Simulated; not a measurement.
# O2Cs2Se6Zn2, r2SCAN: a self-consistent calculation at fixed positions

Program: an electronic-structure code (development build), plane waves with its own PAW datasets. The cell is a known structure type with other elements put in, then strained and with its atoms displaced. It was generated, and needn't be a real material.

## Input

Lengths are in Å, energies in eV and positions fractional. Keys for the starting density, mixing and convergence are left out.

```yaml
crystal:
  lattice:
    - [4.001495, 0.000566, 0.001978]
    - [1.999661, -7.683551, 0.008346]
    - [-0.005216, 0.010101, -10.555154]
  atoms:
    - { symbol: O, position: [0.99697, 0.998686, 0.999626] }
    - { symbol: O, position: [0.999075, 0.997598, 0.496159] }
    - { symbol: Cs, position: [0.739971, 0.521357, 0.746464] }
    - { symbol: Cs, position: [0.245563, 0.481352, 0.249497] }
    - { symbol: Se, position: [0.379212, 0.235721, 0.950687] }
    - { symbol: Se, position: [0.615556, 0.762975, 0.441833] }
    - { symbol: Se, position: [0.617527, 0.766399, 0.056157] }
    - { symbol: Se, position: [0.38089, 0.23773, 0.552568] }
    - { symbol: Se, position: [0.060559, 0.891431, 0.750286] }
    - { symbol: Se, position: [0.950857, 0.108437, 0.248748] }
    - { symbol: Zn, position: [0.467302, 0.082142, 0.751302] }
    - { symbol: Zn, position: [0.54223, 0.91829, 0.250915] }
kpoints:
  mp_grid: { grid: [5, 3, 2], shift: [0.5, 0.5, 0.0] }
magnetization:
  spin_polarized: false
scf:
  occupations: { method: fermi_dirac, width: 0.0328 }
  lower_state_search: "off"
hamiltonian:
  pseudopotentials: { kind: paw }
  xc: r2scan
basis:
  ecutwfc: 500
```

## Result

- Free energy: -52023.4353 eV per cell, -4335.2863 eV per atom (its zero depends on the PAW datasets)
- Energy extrapolated to zero smearing: -52023.4186 eV per cell
- Valence electrons: 150
- k-points at the start of the run: 16
- Spin: not polarised

Electrons near each atom are the smooth valence density's integral over a sphere (radii in Å: O 0.95, Cs 1.40, Se 1.40, Zn 1.40). The spheres may overlap, only waves up to 11 Å⁻¹ are summed, and the values aren't ionic charges.

| Atom | Electrons |
|---|---|
| O 1 | 5.20 |
| O 2 | 5.19 |
| Cs 3 | 6.72 |
| Cs 4 | 6.71 |
| Se 5 | 14.72 |
| Se 6 | 14.75 |
| Se 7 | 14.74 |
| Se 8 | 14.72 |
| Se 9 | 14.82 |
| Se 10 | 14.82 |
| Zn 11 | 11.34 |
| Zn 12 | 11.43 |

Long-wave Fourier components of the smooth valence density, as its integral over the cell times exp(-iG·r), in electrons:

| h k l | d, Å | Re | Im |
|---|---|---|---|
| 0 0 1 | 10.555 | 0.19 | -1.27 |
| 0 1 0 | 7.684 | 44.9 | 0.22 |
| 0 1 -1 | 6.218 | -9.22 | 0.07 |
| 0 1 1 | 6.207 | 10.7 | -0.52 |
| 0 0 2 | 5.278 | -6.48 | -0.09 |
| 0 1 -2 | 4.354 | -12.7 | -1.79 |
| 0 1 2 | 4.346 | -14.3 | -0.71 |
| 1 0 0 | 3.873 | -22.0 | -0.57 |
| 1 1 0 | 3.872 | -22.6 | -0.29 |
| 0 2 0 | 3.842 | -15.7 | 0.51 |
| 1 1 -1 | 3.637 | 15.3 | -1.00 |
| 1 0 -1 | 3.636 | -15.0 | 0.06 |
| 1 0 1 | 3.635 | 15.3 | -0.17 |
| 1 1 1 | 3.634 | -16.2 | 1.49 |

This state isn't known to be the ground state.
